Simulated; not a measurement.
# VO2Li, PBE: a self-consistent calculation at fixed positions

Program: an electronic-structure code (development build), plane waves with its own PAW datasets. The cell is a slab in vacuum. It was generated, and needn't be a real material.

## Input

Lengths are in Å, energies in eV and positions fractional. Keys for the starting density, mixing and convergence are left out.

```yaml
crystal:
  lattice:
    - [4.918194, 0.0, 0.0]
    - [-0.952065, 5.175379, 0.0]
    - [0.0, 0.0, 10.711642]
  atoms:
    - { symbol: V, position: [0.646654, 0.457385, 0.049846] }
    - { symbol: O, position: [0.035568, 0.691052, 0.07374] }
    - { symbol: O, position: [0.325427, 0.254519, 0.005429] }
    - { symbol: Li, position: [0.420056, 0.953369, 0.120238] }
kpoints:
  mp_grid: { grid: [4, 4, 1], shift: [0.5, 0.5, 0.0] }
magnetization:
  spin_polarized: false
scf:
  occupations: { method: fermi_dirac }
  lower_state_search: "off"
hamiltonian:
  pseudopotentials: { kind: paw }
  xc: pbe
basis:
  ecutwfc: 420
```

## Result

- Free energy: -4247.9321 eV per cell, -1061.9830 eV per atom (its zero depends on the PAW datasets)
- Energy extrapolated to zero smearing: -4247.7721 eV per cell
- Valence electrons: 28
- k-points at the start of the run: 8
- Spin: not polarised

Electrons near each atom are the smooth valence density's integral over a sphere (radii in Å: V 1.40, O 0.95, Li 1.40). The spheres may overlap, only waves up to 11 Å⁻¹ are summed, and the values aren't ionic charges.

| Atom | Electrons |
|---|---|
| V 1 | 12.11 |
| O 2 | 5.41 |
| O 3 | 5.52 |
| Li 4 | 2.55 |

Long-wave Fourier components of the smooth valence density, as its integral over the cell times exp(-iG·r), in electrons:

| h k l | d, Å | Re | Im |
|---|---|---|---|
| 0 0 1 | 10.712 | 25.1 | -8.46 |
| 0 0 2 | 5.356 | 18.0 | -13.6 |
| 0 1 0 | 5.175 | -10.3 | -2.48 |
| 1 0 0 | 4.837 | -5.11 | 0.94 |
| 0 1 1 | 4.660 | -8.08 | -0.38 |
| 0 1 -1 | 4.660 | -11.5 | -5.60 |
| 1 0 1 | 4.408 | -3.69 | 1.63 |
| 1 0 -1 | 4.408 | -5.92 | 0.15 |
| 1 -1 0 | 3.904 | 3.35 | -15.9 |
| 0 1 2 | 3.722 | -5.82 | 0.74 |
| 0 1 -2 | 3.722 | -10.9 | -9.05 |
| 1 -1 1 | 3.668 | -1.03 | -13.1 |
| 1 -1 -1 | 3.668 | 8.81 | -15.8 |
| 1 0 2 | 3.590 | -1.85 | 1.93 |

This state isn't known to be the ground state.
